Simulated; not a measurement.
# Mg2Pd4Tb4, PBEsol: a self-consistent calculation at fixed positions

Program: an electronic-structure code (development build), plane waves with its own PAW datasets. The cell is a slab in vacuum. It was generated, and needn't be a real material.

## Input

Lengths are in Å, energies in eV and positions fractional. Keys for the starting density, mixing and convergence are left out.

```yaml
crystal:
  lattice:
    - [7.681931, 0.0, 0.0]
    - [0.166546, -8.688251, 0.0]
    - [0.0, 0.0, 12.747129]
  atoms:
    - { symbol: Mg, position: [0.030926, 0.133363, 0.216759] }
    - { symbol: Mg, position: [0.520287, 0.571254, 0.054352] }
    - { symbol: Pd, position: [0.408311, 0.258982, 0.159699] }
    - { symbol: Pd, position: [0.124877, 0.667986, 0.034009] }
    - { symbol: Pd, position: [0.676515, 0.029335, 0.262826] }
    - { symbol: Pd, position: [0.859985, 0.440287, 0.1081] }
    - { symbol: Tb, position: [0.187606, 0.502223, 0.231363] }
    - { symbol: Tb, position: [0.333983, 0.899118, 0.097398] }
    - { symbol: Tb, position: [0.844011, 0.782291, 0.167266] }
    - { symbol: Tb, position: [0.669008, 0.183396, 0.023899] }
kpoints:
  mp_grid: { grid: [3, 2, 1], shift: [0.5, 0.0, 0.0] }
magnetization:
  spin_polarized: false
scf:
  occupations: { method: fermi_dirac }
  lower_state_search: "off"
hamiltonian:
  pseudopotentials: { kind: paw }
  xc: pbesol
basis:
  ecutwfc: 420
```

## Result

- Free energy: -70774.4128 eV per cell, -7077.4413 eV per atom (its zero depends on the PAW datasets)
- Energy extrapolated to zero smearing: -70772.5478 eV per cell
- Valence electrons: 168
- k-points at the start of the run: 4
- Spin: not polarised

Electrons near each atom are the smooth valence density's integral over a sphere (radii in Å: Mg 1.40, Pd 1.40, Tb 1.40). The spheres may overlap, only waves up to 11 Å⁻¹ are summed, and the values aren't ionic charges.

| Atom | Electrons |
|---|---|
| Mg 1 | 8.74 |
| Mg 2 | 8.78 |
| Pd 3 | 17.15 |
| Pd 4 | 17.18 |
| Pd 5 | 17.07 |
| Pd 6 | 17.12 |
| Tb 7 | 16.85 |
| Tb 8 | 16.82 |
| Tb 9 | 16.83 |
| Tb 10 | 16.85 |

Long-wave Fourier components of the smooth valence density, as its integral over the cell times exp(-iG·r), in electrons:

| h k l | d, Å | Re | Im |
|---|---|---|---|
| 0 0 1 | 12.747 | 94.4 | -107 |
| 0 1 0 | 8.688 | -3.41 | -2.68 |
| 1 0 0 | 7.681 | 0.06 | 4.98 |
| 0 1 1 | 7.179 | -16.2 | 1.87 |
| 0 1 -1 | 7.179 | -5.73 | 6.76 |
| 1 0 1 | 6.579 | -1.20 | -3.25 |
| 1 0 -1 | 6.579 | -5.40 | 4.71 |
| 0 0 2 | 6.374 | -9.03 | -83.3 |
| 1 1 0 | 5.810 | -7.09 | 40.3 |
| 1 -1 0 | 5.700 | -36.1 | -3.33 |
| 1 1 1 | 5.287 | 37.1 | 29.2 |
| 1 1 -1 | 5.287 | -20.0 | -8.72 |
| 1 -1 1 | 5.204 | -23.6 | -13.5 |
| 1 -1 -1 | 5.204 | -38.3 | -29.6 |

This state isn't known to be the ground state.
